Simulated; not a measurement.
# Pb2Pd4Y2, PBE: a self-consistent calculation at fixed positions

Program: an electronic-structure code (development build), plane waves with its own PAW datasets. The cell is strained, with displaced atoms. It was generated, and needn't be a real material.

## Input

Lengths are in Å, energies in eV and positions fractional. Keys for the starting density, mixing and convergence are left out.

```yaml
crystal:
  lattice:
    - [-3.472469, 0.021825, 3.280718]
    - [3.499863, -0.07418, 3.308111]
    - [-0.096005, 6.82365, -0.052355]
  atoms:
    - { symbol: Pb, position: [0.03795, 0.982296, 0.000864] }
    - { symbol: Pb, position: [0.50024, 0.507579, 0.477448] }
    - { symbol: Pd, position: [0.95393, 0.485214, 0.25374] }
    - { symbol: Pd, position: [0.501028, 0.964867, 0.739511] }
    - { symbol: Pd, position: [0.983505, 0.457706, 0.746235] }
    - { symbol: Pd, position: [0.522774, 0.986803, 0.243136] }
    - { symbol: "Y", position: [0.976619, 0.946849, 0.501781] }
    - { symbol: "Y", position: [0.48899, 0.512392, 0.972901] }
kpoints:
  mp_grid: { grid: [4, 4, 3], shift: [0.5, 0.0, 0.5] }
magnetization:
  spin_polarized: false
scf:
  occupations: { method: fermi_dirac }
  lower_state_search: "off"
hamiltonian:
  pseudopotentials: { kind: paw }
  xc: pbe
basis:
  ecutwfc: 420
```

## Result

- Free energy: -59406.3718 eV per cell, -7425.7965 eV per atom (its zero depends on the PAW datasets)
- Energy extrapolated to zero smearing: -59406.3088 eV per cell
- Valence electrons: 122
- k-points at the start of the run: 24
- Spin: not polarised

Electrons near each atom are the smooth valence density's integral over a sphere (radii in Å: Pb 1.40, Pd 1.40, Y 1.40). The spheres may overlap, only waves up to 11 Å⁻¹ are summed, and the values aren't ionic charges.

| Atom | Electrons |
|---|---|
| Pb 1 | 12.17 |
| Pb 2 | 12.22 |
| Pd 3 | 17.37 |
| Pd 4 | 17.38 |
| Pd 5 | 17.34 |
| Pd 6 | 17.34 |
| Y 7 | 9.02 |
| Y 8 | 8.99 |

Long-wave Fourier components of the smooth valence density, as the integral over the cell of the density times exp(-iG·r), in electrons:

| h k l | d, Å | Re | Im |
|---|---|---|---|
| 0 0 1 | 6.821 | -1.16 | -0.13 |
| 0 1 0 | 4.806 | -0.29 | 4.11 |
| 1 0 0 | 4.769 | -0.91 | 6.24 |
| 0 1 -1 | 3.986 | 5.56 | -1.47 |
| 1 0 1 | 3.923 | 9.25 | -3.17 |
| 1 0 -1 | 3.894 | 0.30 | -4.32 |
| 0 1 1 | 3.874 | 6.35 | -0.81 |
| 1 -1 0 | 3.485 | -22.0 | 2.61 |
| 0 0 2 | 3.410 | -22.8 | 1.39 |
| 1 1 0 | 3.294 | -20.8 | -9.92 |
| 1 -1 1 | 3.139 | -4.06 | -1.50 |
| 1 -1 -1 | 3.069 | 4.76 | -1.04 |
| 1 1 -1 | 2.984 | -1.65 | -2.74 |
| 1 1 1 | 2.949 | 4.24 | -2.58 |

This state isn't known to be the ground state.
